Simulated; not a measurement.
# F6KAgCs2, a composed functional: a self-consistent calculation at fixed positions

Program: an electronic-structure code (development build), plane waves with its own PAW datasets. The cell is strained, with displaced atoms. It was generated, and needn't be a real material.

## Input

Lengths are in Å, energies in eV and positions fractional. Keys for the starting density, mixing and convergence are left out.

```yaml
crystal:
  lattice:
    - [-0.041982, 4.435766, 4.559822]
    - [4.483623, -0.011627, 4.529467]
    - [4.507972, 4.429759, -0.035976]
  atoms:
    - { symbol: F, position: [0.780434, 0.208891, 0.207992] }
    - { symbol: F, position: [0.223001, 0.758959, 0.266217] }
    - { symbol: F, position: [0.23075, 0.744311, 0.831535] }
    - { symbol: F, position: [0.728218, 0.236577, 0.779649] }
    - { symbol: F, position: [0.22772, 0.256734, 0.738603] }
    - { symbol: F, position: [0.720557, 0.831869, 0.237932] }
    - { symbol: K, position: [0.493271, 0.503014, 0.509083] }
    - { symbol: Ag, position: [0.994476, 0.980102, 0.030251] }
    - { symbol: Cs, position: [0.236811, 0.30226, 0.256539] }
    - { symbol: Cs, position: [0.754918, 0.700598, 0.75954] }
kpoints:
  mp_grid: { grid: [2, 2, 2], shift: [0, 0, 0] }
magnetization:
  spin_polarized: false
scf:
  occupations: { method: fermi_dirac, width: 0.0318 }
hamiltonian:
  pseudopotentials: { kind: paw }
  xc: { exchange: pbesol, correlation: pbesol, exx: { coeff: 0.301 } }
basis:
  ecutwfc: 420
```

## Result

The hybrid ran on the mesh above. Its free energy and density were then corrected to a 4×4×4 mesh, by adding the change that a PBEsol run showed between the two meshes.

- Free energy: -25133.8624 eV per cell, -2513.3862 eV per atom (its zero depends on the PAW datasets)
- Valence electrons: 88
- k-points at the start of the run: 8
- Spin: not polarised

Electrons near each atom are the smooth valence density's integral over a sphere (radii in Å: F 0.96, K 1.40, Ag 1.40, Cs 1.40). The spheres may overlap, only waves up to 11 Å⁻¹ are summed, and the values aren't ionic charges.

| Atom | Electrons |
|---|---|
| F 1 | 6.73 |
| F 2 | 6.74 |
| F 3 | 6.70 |
| F 4 | 6.72 |
| F 5 | 6.71 |
| F 6 | 6.74 |
| K 7 | 8.03 |
| Ag 8 | 18.45 |
| Cs 9 | 6.71 |
| Cs 10 | 6.70 |

Long-wave Fourier components of the smooth valence density, as the integral over the cell of the density times exp(-iG·r), in electrons:

| h k l | d, Å | Re | Im |
|---|---|---|---|
| 1 0 0 | 5.232 | 11.5 | 0.13 |
| 0 0 1 | 5.222 | 14.2 | -3.18 |
| 0 1 0 | 5.186 | 10.4 | 1.46 |
| 1 1 1 | 5.168 | 18.9 | -0.48 |
| 1 1 0 | 4.562 | 24.3 | 7.45 |
| 0 1 1 | 4.516 | 25.8 | -5.37 |
| 1 0 1 | 4.439 | 22.9 | -1.26 |
| 1 0 -1 | 3.233 | 14.8 | 5.45 |
| 1 2 1 | 3.187 | 15.4 | 3.00 |
| 0 1 -1 | 3.183 | 12.6 | 9.38 |
| 2 1 1 | 3.179 | 13.4 | -3.85 |
| 1 -1 0 | 3.172 | 12.3 | 4.50 |
| 1 1 2 | 3.159 | 15.7 | -0.93 |
| 2 1 0 | 2.753 | 7.43 | 1.95 |

This state isn't known to be the ground state.
